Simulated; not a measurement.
# Mg2NiCe, r2SCAN: a self-consistent calculation at fixed positions

Program: an electronic-structure code (development build), plane waves with its own PAW datasets. The cell is a known structure type with other elements put in, then strained and with its atoms displaced. It was generated, and needn't be a real material.

## Input

Lengths are in Å, energies in eV and positions fractional. Keys for the starting density, mixing and convergence are left out.

```yaml
crystal:
  lattice:
    - [-0.078151, 3.71333, 3.603322]
    - [3.636366, -0.063439, 3.588609]
    - [3.643438, 3.705689, -0.070511]
  atoms:
    - { symbol: Mg, position: [0.244126, 0.250439, 0.245632] }
    - { symbol: Mg, position: [0.77107, 0.755584, 0.729611] }
    - { symbol: Ni, position: [0.49563, 0.505205, 0.491991] }
    - { symbol: Ce, position: [0.993099, 0.001098, 0.017277] }
kpoints:
  mp_grid: { grid: [4, 4, 4], shift: [0.0, 0.0, 0.0] }
magnetization:
  spin_polarized: false
scf:
  occupations: { method: fermi_dirac, width: 0.0492 }
  lower_state_search: standard
hamiltonian:
  pseudopotentials: { kind: paw }
  xc: r2scan
basis:
  ecutwfc: 500
```

## Result

- Free energy: -16286.1886 eV per cell, -4071.5471 eV per atom (its zero depends on the PAW datasets)
- Energy extrapolated to zero smearing: -16286.1492 eV per cell
- Valence electrons: 50
- k-points at the start of the run: 36
- Spin: not polarised

Electrons near each atom are the smooth valence density's integral over a sphere (radii in Å: Mg 1.40, Ni 1.38, Ce 1.40). The spheres may overlap, only waves up to 11 Å⁻¹ are summed, and the values aren't ionic charges.

| Atom | Electrons |
|---|---|
| Mg 1 | 8.88 |
| Mg 2 | 8.88 |
| Ni 3 | 17.07 |
| Ce 4 | 9.30 |

Long-wave Fourier components of the smooth valence density, as its integral over the cell times exp(-iG·r), in electrons:

| h k l | d, Å | Re | Im |
|---|---|---|---|
| 1 0 0 | 4.291 | -7.12 | -0.18 |
| 0 0 1 | 4.280 | -9.36 | -1.64 |
| 0 1 0 | 4.267 | -8.25 | 0.46 |
| 1 1 1 | 4.171 | -9.43 | -1.22 |
| 1 0 1 | 3.740 | 5.54 | 0.29 |
| 0 1 1 | 3.678 | 5.46 | -1.34 |
| 1 1 0 | 3.630 | 5.48 | 1.16 |
| 1 -1 0 | 2.648 | 29.5 | 0.56 |
| 0 1 -1 | 2.625 | 29.2 | -1.97 |
| 1 0 -1 | 2.615 | 29.0 | -1.40 |
| 1 1 2 | 2.597 | 28.9 | 1.76 |
| 2 1 1 | 2.585 | 28.8 | 0.33 |
| 1 2 1 | 2.554 | 28.7 | -0.21 |
| 1 -1 1 | 2.263 | -8.71 | -1.40 |

This state isn't known to be the ground state.
